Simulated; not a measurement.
# Pd3Lu, a composed functional: a self-consistent calculation at fixed positions

Program: an electronic-structure code (development build), plane waves with its own PAW datasets. The cell is a known structure type with other elements put in, then strained and with its atoms displaced. It was generated, and needn't be a real material.

## Input

Lengths are in Å, energies in eV and positions fractional. Keys for the starting density, mixing and convergence are left out.

```yaml
crystal:
  lattice:
    - [3.97628, -0.02678, 0.002979]
    - [-0.02678, 3.992298, -0.026416]
    - [0.002979, -0.026416, 4.023867]
  atoms:
    - { symbol: Pd, position: [0.87163, 0.477125, 0.463688] }
    - { symbol: Pd, position: [0.421012, 0.968653, 0.417936] }
    - { symbol: Pd, position: [0.480854, 0.46605, 0.899208] }
    - { symbol: Lu, position: [0.934521, 0.995435, 0.028012] }
kpoints:
  mp_grid: { grid: [3, 3, 3], shift: [0, 0, 0] }
magnetization:
  spin_polarized: false
scf:
  occupations: { method: fermi_dirac }
hamiltonian:
  pseudopotentials: { kind: paw }
  xc:
    exchange: hjs_pbesol
    correlation: pbesol
    exx: { coeff: 0.204, omega: 0.16 }
basis:
  ecutwfc: 420
```

## Result

The hybrid ran on the mesh above. Its free energy and density were then corrected to a 5×5×5 mesh, by adding the change that a PBEsol run showed between the two meshes.

- Free energy: -35409.7318 eV per cell, -8852.4330 eV per atom (its zero depends on the PAW datasets)
- Valence electrons: 79
- k-points at the start of the run: 14
- Spin: not polarised

Electrons near each atom are the smooth valence density's integral over a sphere (radii in Å: Pd 1.40, Lu 1.40). The spheres may overlap, only waves up to 11 Å⁻¹ are summed, and the values aren't ionic charges.

| Atom | Electrons |
|---|---|
| Pd 1 | 17.67 |
| Pd 2 | 17.59 |
| Pd 3 | 17.62 |
| Lu 4 | 23.22 |

Long-wave Fourier components of the smooth valence density, as its integral over the cell times exp(-iG·r), in electrons:

| h k l | d, Å | Re | Im |
|---|---|---|---|
| 0 0 1 | 4.024 | 4.96 | -5.35 |
| 0 1 0 | 3.992 | 5.95 | -1.68 |
| 1 0 0 | 3.976 | 1.59 | 9.64 |
| 0 1 -1 | 2.853 | 6.63 | 10.5 |
| 1 -1 0 | 2.836 | 7.06 | -4.97 |
| 1 0 1 | 2.830 | 8.20 | -3.85 |
| 1 0 -1 | 2.826 | 5.91 | 8.40 |
| 0 1 1 | 2.815 | 11.0 | -14.0 |
| 1 1 0 | 2.798 | 10.4 | -5.37 |
| 1 -1 1 | 2.329 | 33.9 | 21.3 |
| 1 -1 -1 | 2.307 | 35.8 | 3.43 |
| 1 1 -1 | 2.306 | 35.8 | 13.1 |
| 1 1 1 | 2.288 | 25.3 | 27.6 |
| 0 0 2 | 2.012 | 24.6 | 12.5 |

This state isn't known to be the ground state.
